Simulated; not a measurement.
# YCo5, r2SCAN: a self-consistent calculation at fixed positions

Program: an electronic-structure code (development build), plane waves with its own PAW datasets. The cell is a crystal's, with a point defect. It was generated, and needn't be a real material.

## Input

Lengths are in Å, energies in eV and positions fractional. Keys for the starting density, mixing and convergence are left out.

```yaml
crystal:
  lattice:
    - [4.979639, -0.025557, 0.022993]
    - [-2.511952, 4.219544, -0.106129]
    - [0.018312, -0.087025, 3.906761]
  atoms:
    - { symbol: "Y", position: [0.975645, 0.994329, 0.981633] }
    - { symbol: Co, position: [0.350085, 0.693357, 0.960101] }
    - { symbol: Co, position: [0.687042, 0.343004, 0.049997] }
    - { symbol: Co, position: [0.52141, 0.013737, 0.522019] }
    - { symbol: Co, position: [0.561312, 0.54731, 0.543425] }
    - { symbol: Co, position: [0.016039, 0.51808, 0.473496] }
kpoints:
  mp_grid: { grid: [4, 4, 5], shift: [0.5, 0.0, 0.0] }
magnetization:
  spin_polarized: false
scf:
  occupations: { method: gaussian, width: 0.0669 }
  lower_state_search: "off"
hamiltonian:
  pseudopotentials: { kind: paw }
  xc: r2scan
basis:
  ecutwfc: 500
```

## Result

- Free energy: -29514.9213 eV per cell, -4919.1536 eV per atom (its zero depends on the PAW datasets)
- Energy extrapolated to zero smearing: -29514.9055 eV per cell
- Valence electrons: 96
- k-points at the start of the run: 40
- Spin: not polarised

Electrons near each atom are the smooth valence density's integral over a sphere (radii in Å: Y 1.40, Co 1.39). The spheres may overlap, only waves up to 11 Å⁻¹ are summed, and the values aren't ionic charges.

| Atom | Electrons |
|---|---|
| Y 1 | 9.00 |
| Co 2 | 17.05 |
| Co 3 | 17.07 |
| Co 4 | 17.08 |
| Co 5 | 17.03 |
| Co 6 | 17.09 |

Long-wave Fourier components of the smooth valence density, as its integral over the cell times exp(-iG·r), in electrons:

| h k l | d, Å | Re | Im |
|---|---|---|---|
| 1 -1 0 | 4.303 | -23.5 | 0.15 |
| 1 0 0 | 4.265 | -20.3 | 8.77 |
| 0 1 0 | 4.204 | -19.6 | 6.41 |
| 0 0 1 | 3.904 | -7.59 | 3.36 |
| 1 -1 1 | 2.936 | -1.28 | 6.18 |
| 0 1 -1 | 2.926 | 12.5 | -4.43 |
| 1 0 -1 | 2.901 | 0.14 | 3.65 |
| 1 0 1 | 2.858 | 8.54 | -9.51 |
| 1 -1 -1 | 2.848 | 9.85 | -3.24 |
| 0 1 1 | 2.799 | -1.22 | -0.06 |
| 2 -1 0 | 2.490 | 16.0 | 2.49 |
| 1 -2 0 | 2.453 | 14.9 | 1.48 |
| 1 1 0 | 2.432 | 12.3 | -6.58 |
| 2 -2 0 | 2.152 | 25.6 | -1.74 |

This state isn't known to be the ground state.
